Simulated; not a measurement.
# Bi2Cl6, a composed functional: a self-consistent calculation at fixed positions

Program: an electronic-structure code (development build), plane waves with its own PAW datasets. The cell is a known structure type with other elements put in, at an estimated volume. It was generated, and needn't be a real material.

## Input

Lengths are in Å, energies in eV and positions fractional. Keys for the starting density, mixing and convergence are left out.

```yaml
crystal:
  lattice:
    - [2.832073, 4.90529, 0.0]
    - [-2.832073, 4.90529, 0.0]
    - [0.0, 0.0, 10.02365]
  atoms:
    - { symbol: Bi, position: [0.3333, 0.3334, 0.25] }
    - { symbol: Bi, position: [0.6666, 0.6667, 0.75] }
    - { symbol: Cl, position: [0.0, 0.0, 0.25] }
    - { symbol: Cl, position: [0.0, 0.0, 0.75] }
    - { symbol: Cl, position: [0.3333, 0.3334, 0.583] }
    - { symbol: Cl, position: [0.6666, 0.6667, 0.083] }
    - { symbol: Cl, position: [0.3333, 0.3334, 0.917] }
    - { symbol: Cl, position: [0.6667, 0.6667, 0.417] }
kpoints:
  mp_grid: { grid: [4, 4, 2], shift: [0.0, 0.0, 0.0] }
magnetization:
  spin_polarized: false
scf:
  occupations: { method: fermi_dirac }
  lower_state_search: "off"
hamiltonian:
  pseudopotentials: { kind: paw }
  xc: { exchange: r2scan, correlation: pbe }
basis:
  ecutwfc: 500
```

## Result

- Free energy: -31322.7489 eV per cell, -3915.3436 eV per atom (its zero depends on the PAW datasets)
- Energy extrapolated to zero smearing: -31322.7484 eV per cell
- Valence electrons: 72
- k-points at the start of the run: 20
- Spin: not polarised

Electrons near each atom are the smooth valence density's integral over a sphere (radii in Å: Bi 1.40, Cl 1.28). The spheres may overlap, only waves up to 11 Å⁻¹ are summed, and the values aren't ionic charges.

| Atom | Electrons |
|---|---|
| Bi 1 | 12.12 |
| Bi 2 | 12.12 |
| Cl 3 | 6.08 |
| Cl 4 | 6.08 |
| Cl 5 | 6.09 |
| Cl 6 | 6.09 |
| Cl 7 | 6.09 |
| Cl 8 | 6.09 |

Long-wave Fourier components of the smooth valence density, as its integral over the cell times exp(-iG·r), in electrons:

| h k l | d, Å | Re | Im |
|---|---|---|---|
| 0 0 2 | 5.012 | -21.6 | 0.00 |
| 0 1 0 | 4.905 | -10.9 | 0.01 |
| 1 0 0 | 4.905 | -10.9 | -0.01 |
| 1 1 0 | 4.905 | -10.9 | 0.00 |
| 0 1 1 | 4.406 | -8.92 | 0.00 |
| 0 1 -1 | 4.406 | 8.92 | 0.00 |
| 1 0 1 | 4.406 | -8.92 | -0.01 |
| 1 0 -1 | 4.406 | 8.92 | 0.00 |
| 1 1 1 | 4.406 | 8.92 | 0.00 |
| 1 1 -1 | 4.406 | -8.92 | 0.00 |
| 0 1 2 | 3.506 | -3.88 | 0.00 |
| 0 1 -2 | 3.506 | -3.88 | 0.00 |
| 1 0 2 | 3.506 | -3.88 | 0.00 |
| 1 0 -2 | 3.506 | -3.88 | 0.00 |

This state isn't known to be the ground state.
